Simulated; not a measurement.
# Li4Zn2Si2Se8, a composed functional: a self-consistent calculation at fixed positions

Program: an electronic-structure code (development build), plane waves with its own PAW datasets. The cell is a known structure type with other elements put in, at an estimated volume. It was generated, and needn't be a real material.

## Input

Lengths are in Å, energies in eV and positions fractional. Keys for the starting density, mixing and convergence are left out.

```yaml
crystal:
  lattice:
    - [6.455367, 0.0, 0.0]
    - [0.0, 6.758256, 0.0]
    - [-0.008927, 0.0, 8.121751]
  atoms:
    - { symbol: Li, position: [0.05, 0.84, 0.89] }
    - { symbol: Li, position: [0.55, 0.16, 0.39] }
    - { symbol: Li, position: [0.54, 0.689, 0.114] }
    - { symbol: Li, position: [0.04, 0.311, 0.614] }
    - { symbol: Zn, position: [0.5253, 0.67983, 0.64247] }
    - { symbol: Zn, position: [0.0253, 0.32017, 0.14247] }
    - { symbol: Si, position: [0.02507, 0.82275, 0.38942] }
    - { symbol: Si, position: [0.52507, 0.17725, 0.88942] }
    - { symbol: Se, position: [0.64052, 0.34149, 0.65309] }
    - { symbol: Se, position: [0.14052, 0.65851, 0.15309] }
    - { symbol: Se, position: [0.64566, 0.85216, 0.88273] }
    - { symbol: Se, position: [0.14566, 0.14784, 0.38273] }
    - { symbol: Se, position: [0.66495, 0.81335, 0.39573] }
    - { symbol: Se, position: [0.16495, 0.18665, 0.89573] }
    - { symbol: Se, position: [0.15131, 0.6802, 0.62928] }
    - { symbol: Se, position: [0.65131, 0.3198, 0.12928] }
kpoints:
  mp_grid: { grid: [3, 3, 3], shift: [0.0, 0.0, 0.5] }
magnetization:
  spin_polarized: false
scf:
  occupations: { method: fermi_dirac }
  lower_state_search: "off"
hamiltonian:
  pseudopotentials: { kind: paw }
  xc: { exchange: { slater: 0.19, pbe: 0.81 }, correlation: vwn5 }
basis:
  ecutwfc: 420
```

## Result

- Free energy: -52661.9783 eV per cell, -3291.3736 eV per atom (its zero depends on the PAW datasets)
- Energy extrapolated to zero smearing: -52661.9783 eV per cell
- Valence electrons: 172
- k-points at the start of the run: 10
- Spin: not polarised

Electrons near each atom are the smooth valence density's integral over a sphere (radii in Å: Li 1.40, Zn 1.40, Si 1.40, Se 1.40). The spheres may overlap, only waves up to 11 Å⁻¹ are summed, and the values aren't ionic charges.

| Atom | Electrons |
|---|---|
| Li 1 | 2.84 |
| Li 2 | 2.84 |
| Li 3 | 2.93 |
| Li 4 | 2.93 |
| Zn 5 | 11.47 |
| Zn 6 | 11.47 |
| Si 7 | 3.48 |
| Si 8 | 3.48 |
| Se 9 | 15.18 |
| Se 10 | 15.18 |
| Se 11 | 15.22 |
| Se 12 | 15.22 |
| Se 13 | 15.20 |
| Se 14 | 15.20 |
| Se 15 | 15.20 |
| Se 16 | 15.20 |

Long-wave Fourier components of the smooth valence density, as its integral over the cell times exp(-iG·r), in electrons:

| h k l | d, Å | Re | Im |
|---|---|---|---|
| 0 1 0 | 6.758 | -5.30 | 0.00 |
| 0 1 1 | 5.195 | -9.92 | -16.5 |
| 0 1 -1 | 5.195 | 9.92 | -16.5 |
| 1 0 -1 | 5.056 | 9.52 | 17.4 |
| 1 0 1 | 5.051 | 4.00 | -19.5 |
| 1 1 0 | 4.668 | -3.34 | -11.8 |
| 1 -1 0 | 4.668 | 3.34 | 11.8 |
| 0 0 2 | 4.061 | -3.32 | -14.8 |
| 1 1 -1 | 4.049 | -7.57 | -2.77 |
| 1 -1 -1 | 4.049 | -7.57 | -2.77 |
| 1 1 1 | 4.046 | -6.53 | 7.48 |
| 1 -1 1 | 4.046 | -6.53 | 7.48 |
| 0 1 2 | 3.481 | 11.0 | 58.0 |
| 0 1 -2 | 3.481 | 11.0 | -58.0 |

This state isn't known to be the ground state.
